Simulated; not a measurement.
# CuCN2Se2, PBEsol +U with spin-orbit coupling: a self-consistent calculation at fixed positions

Program: an electronic-structure code (development build), plane waves with its own PAW datasets. The cell is a crystal's, with a point defect. It was generated, and needn't be a real material.

## Input

Lengths are in Å, energies in eV and positions fractional. Keys for the starting density, mixing and convergence are left out.

```yaml
crystal:
  lattice:
    - [4.201657, 0.024507, -0.035421]
    - [1.814129, 5.497, -0.101772]
    - [0.512435, 1.072732, 6.182257]
  atoms:
    - { symbol: Cu, position: [0.997843, 0.016031, 0.985239], spin: 1, spin_axis: [0.99995, 0.00583, -0.00843] }
    - { symbol: C, position: [0.768089, 0.511411, 0.19143] }
    - { symbol: "N", position: [0.859766, 0.275499, 0.156167] }
    - { symbol: "N", position: [0.133525, 0.726565, 0.828818] }
    - { symbol: Se, position: [0.294263, 0.220237, 0.729511] }
    - { symbol: Se, position: [0.683252, 0.786955, 0.263231] }
kpoints:
  mp_grid: { grid: [5, 4, 3], shift: [0.0, 0.5, 0.0] }
magnetization:
  noncollinear: true
  spin_orbit: true
scf:
  occupations: { method: fermi_dirac }
hamiltonian:
  pseudopotentials: { kind: paw_fr }
  xc: pbesol
  hubbard:
    projectors: all-electron-ortho-atomic
    sites: [{ species: Cu, l: d, u_eff: 3.13 }]
basis:
  ecutwfc: 420
```

## Result

- Free energy: -18432.3452 eV per cell, -3072.0575 eV per atom (its zero depends on the PAW datasets)
- Energy extrapolated to zero smearing: -18432.3007 eV per cell
- Valence electrons: 65
- k-points at the start of the run: 60
- Spin: spinor wavefunctions
- Total spin moment of the cell: about (0.5, -0.6, -0.8) μB

Electrons near each atom are the smooth valence density's integral over a sphere (radii in Å: Cu 1.40, C 1.06, N 1.02, Se 1.40). The spheres may overlap, only waves up to 11 Å⁻¹ are summed, and the values aren't ionic charges. The spin moments are the program's own, under a smooth weight round each atom that overlaps its neighbours', so an atom can show some of a neighbour's spin and they needn't add up to the total.

| Atom | Electrons | Spin moment (x, y, z), μB |
|---|---|---|
| Cu 1 | 18.82 | 0.01, -0.03, -0.03 |
| C 2 | 4.34 | 0.00, 0.01, 0.01 |
| N 3 | 4.94 | -0.03, 0.04, 0.04 |
| N 4 | 4.18 | 0.68, -0.96, -1.13 |
| Se 5 | 14.62 | -0.19, 0.33, 0.27 |
| Se 6 | 15.43 | 0.01, -0.01, -0.01 |

Eigenvalues of the Hubbard occupation matrices (spin and orbital together):

- Cu 1 3d: 0.82 0.85 0.97 0.97 0.98 0.99 0.99 0.99 0.99 1.00

Long-wave Fourier components of the smooth valence density, as its integral over the cell times exp(-iG·r), in electrons:

| h k l | d, Å | Re | Im |
|---|---|---|---|
| 0 0 1 | 6.202 | 20.4 | -1.42 |
| 0 1 0 | 5.421 | 18.3 | -1.74 |
| 0 1 1 | 4.436 | 32.9 | 2.39 |
| 1 0 0 | 3.981 | 13.0 | 2.55 |
| 1 1 0 | 3.829 | -4.11 | -5.28 |
| 0 1 -1 | 3.800 | -4.14 | -4.80 |
| 1 1 1 | 3.465 | 9.78 | -0.62 |
| 1 0 1 | 3.383 | 46.7 | 4.78 |
| 1 0 -1 | 3.319 | -9.94 | -0.90 |
| 0 0 2 | 3.101 | -11.9 | -0.17 |
| 1 1 -1 | 3.084 | 28.2 | -3.91 |
| 0 1 2 | 2.892 | 2.26 | 1.92 |
| 1 -1 0 | 2.817 | 26.2 | 1.12 |
| 0 2 0 | 2.710 | -8.71 | -2.13 |

This state isn't known to be the ground state.
